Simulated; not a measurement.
# NdPb3, PBEsol: a self-consistent calculation at fixed positions

Program: an electronic-structure code (development build), plane waves with its own PAW datasets. The cell is strained, with displaced atoms. It was generated, and needn't be a real material.

## Input

Lengths are in Å, energies in eV and positions fractional. Keys for the starting density, mixing and convergence are left out.

```yaml
crystal:
  lattice:
    - [4.987337, 0.01817, -0.03344]
    - [0.01817, 4.828888, -0.003887]
    - [-0.03344, -0.003887, 4.948528]
  atoms:
    - { symbol: Nd, position: [0.072875, 0.917123, 0.951215] }
    - { symbol: Pb, position: [0.99742, 0.566213, 0.487751] }
    - { symbol: Pb, position: [0.523129, 0.006604, 0.538032] }
    - { symbol: Pb, position: [0.487118, 0.542641, 0.031793] }
kpoints:
  mp_grid: { grid: [4, 4, 4], shift: [0.5, 0.5, 0.5] }
magnetization:
  spin_polarized: false
scf:
  occupations: { method: cold, width: 0.1481 }
  lower_state_search: "off"
hamiltonian:
  pseudopotentials: { kind: paw }
  xc: pbesol
basis:
  ecutwfc: 420
```

## Result

- Free energy: -42498.9152 eV per cell, -10624.7288 eV per atom (its zero depends on the PAW datasets)
- Energy extrapolated to zero smearing: -42498.8764 eV per cell
- Valence electrons: 56
- k-points at the start of the run: 32
- Spin: not polarised

Electrons near each atom are the smooth valence density's integral over a sphere (radii in Å: Nd 1.40, Pb 1.40). The spheres may overlap, only waves up to 11 Å⁻¹ are summed, and the values aren't ionic charges.

| Atom | Electrons |
|---|---|
| Nd 1 | 11.68 |
| Pb 2 | 12.12 |
| Pb 3 | 12.06 |
| Pb 4 | 12.12 |

Long-wave Fourier components of the smooth valence density, as the integral over the cell of the density times exp(-iG·r), in electrons:

| h k l | d, Å | Re | Im |
|---|---|---|---|
| 1 0 0 | 4.987 | -1.53 | -3.69 |
| 0 0 1 | 4.948 | -0.98 | 2.69 |
| 0 1 0 | 4.829 | -0.73 | 11.8 |
| 1 0 -1 | 3.536 | -2.84 | -6.55 |
| 1 0 1 | 3.489 | -1.54 | -4.18 |
| 1 1 0 | 3.482 | -0.23 | 3.90 |
| 0 1 -1 | 3.458 | -1.93 | -3.45 |
| 1 -1 0 | 3.456 | -4.16 | -6.21 |
| 0 1 1 | 3.453 | -2.74 | 9.10 |
| 1 1 -1 | 2.862 | 26.4 | -4.28 |
| 1 -1 -1 | 2.845 | 21.2 | 1.21 |
| 1 1 1 | 2.834 | 25.2 | -5.55 |
| 1 -1 1 | 2.823 | 24.2 | -1.66 |
| 2 0 0 | 2.493 | 20.6 | -4.49 |

This state isn't known to be the ground state. Spin polarisation was switched off, and a magnetic state may lie much lower.
